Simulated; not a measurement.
# Ba2Sb4, a composed functional: a self-consistent calculation at fixed positions

Program: an electronic-structure code (development build), plane waves with its own PAW datasets. The cell matches entry 8100903 of the Crystallography Open Database, at 1.050 times its volume per atom.

## Input

Lengths are in Å, energies in eV and positions fractional. Keys for the starting density, mixing and convergence are left out.

```yaml
crystal:
  lattice:
    - [5.261074, 0.0, 0.0]
    - [0.0, 4.427677, 0.0]
    - [-1.919913, 0.0, 9.390526]
  atoms:
    - { symbol: Ba, position: [0.41978, 0.25, 0.2847] }
    - { symbol: Ba, position: [0.58022, 0.75, 0.7153] }
    - { symbol: Sb, position: [0.82881, 0.25, 0.02234] }
    - { symbol: Sb, position: [0.17119, 0.75, 0.97766] }
    - { symbol: Sb, position: [0.0391, 0.25, 0.6047] }
    - { symbol: Sb, position: [0.9609, 0.75, 0.3953] }
kpoints:
  mp_grid: { grid: [3, 3, 1], shift: [0, 0, 0] }
magnetization:
  spin_polarized: false
scf:
  occupations: { method: gaussian, width: 0.034 }
hamiltonian:
  pseudopotentials: { kind: paw }
  xc: { exchange: pbesol, correlation: pbesol, exx: { coeff: 0.123 } }
basis:
  ecutwfc: 420
```

## Result

The hybrid ran on the mesh above. Its free energy and density were then corrected to a 4×4×2 mesh, by adding the change that a PBEsol run showed between the two meshes.

- Free energy: -37439.0066 eV per cell, -6239.8344 eV per atom (its zero depends on the PAW datasets)
- Valence electrons: 80
- k-points at the start of the run: 4
- Spin: not polarised

Electrons near each atom are the smooth valence density's integral over a sphere (radii in Å: Ba 1.40, Sb 1.40). The spheres may overlap, only waves up to 11 Å⁻¹ are summed, and the values aren't ionic charges.

| Atom | Electrons |
|---|---|
| Ba 1 | 7.35 |
| Ba 2 | 7.35 |
| Sb 3 | 13.05 |
| Sb 4 | 13.05 |
| Sb 5 | 13.07 |
| Sb 6 | 13.07 |

Long-wave Fourier components of the smooth valence density, as its integral over the cell times exp(-iG·r), in electrons:

| h k l | d, Å | Re | Im |
|---|---|---|---|
| 0 0 1 | 9.390 | 1.84 | 0.00 |
| 1 0 0 | 5.154 | 23.9 | 0.00 |
| 1 0 -1 | 4.957 | -5.26 | 0.00 |
| 0 0 2 | 4.695 | 17.4 | 0.00 |
| 1 0 1 | 4.179 | -3.63 | 0.00 |
| 0 1 1 | 4.005 | 0.29 | 0.00 |
| 0 1 -1 | 4.005 | -0.29 | 0.00 |
| 1 0 -2 | 3.879 | 20.6 | 0.00 |
| 1 1 0 | 3.359 | 8.51 | 0.00 |
| 1 -1 0 | 3.359 | -8.51 | 0.00 |
| 1 1 -1 | 3.302 | 4.46 | 0.00 |
| 1 -1 -1 | 3.302 | -4.46 | 0.00 |
| 0 1 2 | 3.221 | -20.3 | 0.00 |
| 0 1 -2 | 3.221 | 20.3 | 0.00 |

This state isn't known to be the ground state.
